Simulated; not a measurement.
# O4Sr2, revPBE0: a self-consistent calculation at fixed positions

Program: an electronic-structure code (development build), plane waves with its own PAW datasets. The system is an isolated atom, molecule or cluster in a periodic box.

## Input

Lengths are in Å, energies in eV and positions fractional. Keys for the starting density, mixing and convergence are left out.

```yaml
crystal:
  lattice:
    - [11.10807, 0.0, 0.0]
    - [0.0, 11.855348, 0.0]
    - [0.0, 0.0, 10.787141]
  atoms:
    - { symbol: O, position: [0.443241141, 0.486782619, 0.502860745] }
    - { symbol: Sr, position: [0.659017022, 0.462595153, 0.538846772] }
    - { symbol: O, position: [0.554728449, 0.319489811, 0.648872409] }
    - { symbol: Sr, position: [0.415869725, 0.680510189, 0.570900965] }
    - { symbol: O, position: [0.340982978, 0.653419856, 0.351127591] }
    - { symbol: O, position: [0.618959571, 0.651484014, 0.595815354] }
kpoints:
  mp_grid: { grid: [1, 1, 1], shift: [0, 0, 0] }
magnetization:
  spin_polarized: false
scf:
  occupations: { method: fermi_dirac }
hamiltonian:
  pseudopotentials: { kind: paw }
  xc: revpbe0
basis:
  ecutwfc: 420
```

## Result

- Free energy: -9361.6480 eV per cell, -1560.2747 eV per atom (its zero depends on the PAW datasets)
- Valence electrons: 44
- k-points at the start of the run: 1
- Spin: not polarised

Electrons near each atom are the smooth valence density's integral over a sphere (radii in Å: O 0.95, Sr 1.40). The spheres may overlap, only waves up to 11 Å⁻¹ are summed, and the values aren't ionic charges.

| Atom | Electrons |
|---|---|
| O 1 | 5.35 |
| Sr 2 | 8.08 |
| O 3 | 5.28 |
| Sr 4 | 8.07 |
| O 5 | 5.24 |
| O 6 | 5.50 |

Long-wave Fourier components of the smooth valence density, as its integral over the cell times exp(-iG·r), in electrons:

| h k l | d, Å | Re | Im |
|---|---|---|---|
| 0 1 0 | 11.855 | -28.3 | 10.0 |
| 1 0 0 | 11.108 | -32.0 | 1.96 |
| 0 0 1 | 10.787 | -34.9 | 9.48 |
| 1 1 0 | 8.106 | 27.6 | -9.20 |
| 1 -1 0 | 8.106 | 12.6 | 2.95 |
| 0 1 1 | 7.979 | 26.4 | -13.1 |
| 0 1 -1 | 7.979 | 20.5 | -3.37 |
| 1 0 1 | 7.739 | 17.3 | -11.3 |
| 1 0 -1 | 7.739 | 33.5 | 6.27 |
| 1 1 1 | 6.480 | -18.4 | 11.2 |
| 1 1 -1 | 6.480 | -25.2 | 6.60 |
| 1 -1 1 | 6.480 | -4.68 | 3.93 |
| 1 -1 -1 | 6.480 | -18.6 | -8.48 |
| 0 2 0 | 5.928 | -0.13 | -8.26 |

This state isn't known to be the ground state.
